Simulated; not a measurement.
# NaZnFe2F11, PBE: a self-consistent calculation at fixed positions

Program: an electronic-structure code (development build), plane waves with its own PAW datasets. The cell is a known structure type with other elements put in, at an estimated volume. It was generated, and needn't be a real material.

## Input

Lengths are in Å, energies in eV and positions fractional. Keys for the starting density, mixing and convergence are left out.

```yaml
crystal:
  lattice:
    - [4.41024228, 3.27164277, 0.0]
    - [4.41024228, -3.27164277, 0.0]
    - [3.32925677, 0.0, -6.77190423]
  symmetry: { detect: false, time_reversal: true }
  atoms:
    - { symbol: Na, position: [0.0, 0.0, 0.0] }
    - { symbol: Zn, position: [0.0, 0.0, 0.5] }
    - { symbol: Fe, position: [0.50534, 0.50534, 0.76385], spin: 4.0 }
    - { symbol: Fe, position: [0.49466, 0.49466, 0.23615], spin: 4.0 }
    - { symbol: F, position: [0.5, 0.5, 0.5] }
    - { symbol: F, position: [0.3293, 0.6707, 0.0] }
    - { symbol: F, position: [0.6707, 0.3293, 0.0] }
    - { symbol: F, position: [0.2472, 0.2472, 0.3502] }
    - { symbol: F, position: [0.7528, 0.7528, 0.6498] }
    - { symbol: F, position: [0.267, 0.267, 0.8911] }
    - { symbol: F, position: [0.733, 0.733, 0.1089] }
    - { symbol: F, position: [0.222, 0.8098, 0.6862] }
    - { symbol: F, position: [0.1902, 0.778, 0.3138] }
    - { symbol: F, position: [0.778, 0.1902, 0.3138] }
    - { symbol: F, position: [0.8098, 0.222, 0.6862] }
kpoints:
  mp_grid: { grid: [4, 4, 3], shift: [0.0, 0.0, 0.0] }
magnetization:
  spin_polarized: true
scf:
  occupations: { method: fermi_dirac }
  lower_state_search: standard
hamiltonian:
  pseudopotentials: { kind: paw }
  xc: pbe
total_charge: -1
basis:
  ecutwfc: 420
```

## Result

- Free energy: -22656.1298 eV per cell, -1510.4087 eV per atom (its zero depends on the PAW datasets)
- Energy extrapolated to zero smearing: -22656.0676 eV per cell
- Valence electrons: 131
- k-points at the start of the run: 26
- Spin: collinear
- Total spin moment of the cell: about 0.0 μB

Electrons near each atom are the smooth valence density's integral over a sphere (radii in Å: Na 1.40, Zn 1.40, Fe 1.40, F 0.96). The spheres may overlap, only waves up to 11 Å⁻¹ are summed, and the values aren't ionic charges. The spin moments are the program's own, from other spheres that don't overlap.

| Atom | Electrons | Spin moment, μB |
|---|---|---|
| Na 1 | 8.59 | 0.00 |
| Zn 2 | 11.81 | 0.00 |
| Fe 3 | 15.79 | 3.48 |
| Fe 4 | 15.79 | -3.48 |
| F 5 | 6.72 | 0.00 |
| F 6 | 6.71 | 0.00 |
| F 7 | 6.71 | 0.00 |
| F 8 | 6.71 | -0.05 |
| F 9 | 6.71 | 0.05 |
| F 10 | 6.68 | 0.11 |
| F 11 | 6.68 | -0.11 |
| F 12 | 6.71 | 0.08 |
| F 13 | 6.71 | -0.08 |
| F 14 | 6.71 | -0.08 |
| F 15 | 6.71 | 0.08 |

Long-wave Fourier components of the smooth valence density, as its integral over the cell times exp(-iG·r), in electrons:

| h k l | d, Å | Re | Im |
|---|---|---|---|
| 0 0 1 | 6.772 | -1.32 | 0.00 |
| 0 1 0 | 5.043 | -16.0 | 0.00 |
| 1 0 0 | 5.043 | -16.0 | 0.00 |
| 0 1 1 | 4.732 | -10.7 | 0.00 |
| 1 0 1 | 4.732 | -10.7 | 0.00 |
| 1 1 1 | 4.355 | -1.14 | 0.00 |
| 1 1 0 | 3.958 | 59.8 | 0.00 |
| 0 1 -1 | 3.590 | -5.03 | 0.00 |
| 1 0 -1 | 3.590 | -5.03 | 0.00 |
| 1 1 2 | 3.426 | -9.54 | 0.00 |
| 0 0 2 | 3.386 | -7.27 | 0.00 |
| 1 -1 0 | 3.272 | 41.4 | 0.00 |
| 0 1 2 | 3.268 | 43.8 | 0.00 |
| 1 0 2 | 3.268 | 43.8 | 0.00 |

This state isn't known to be the ground state.
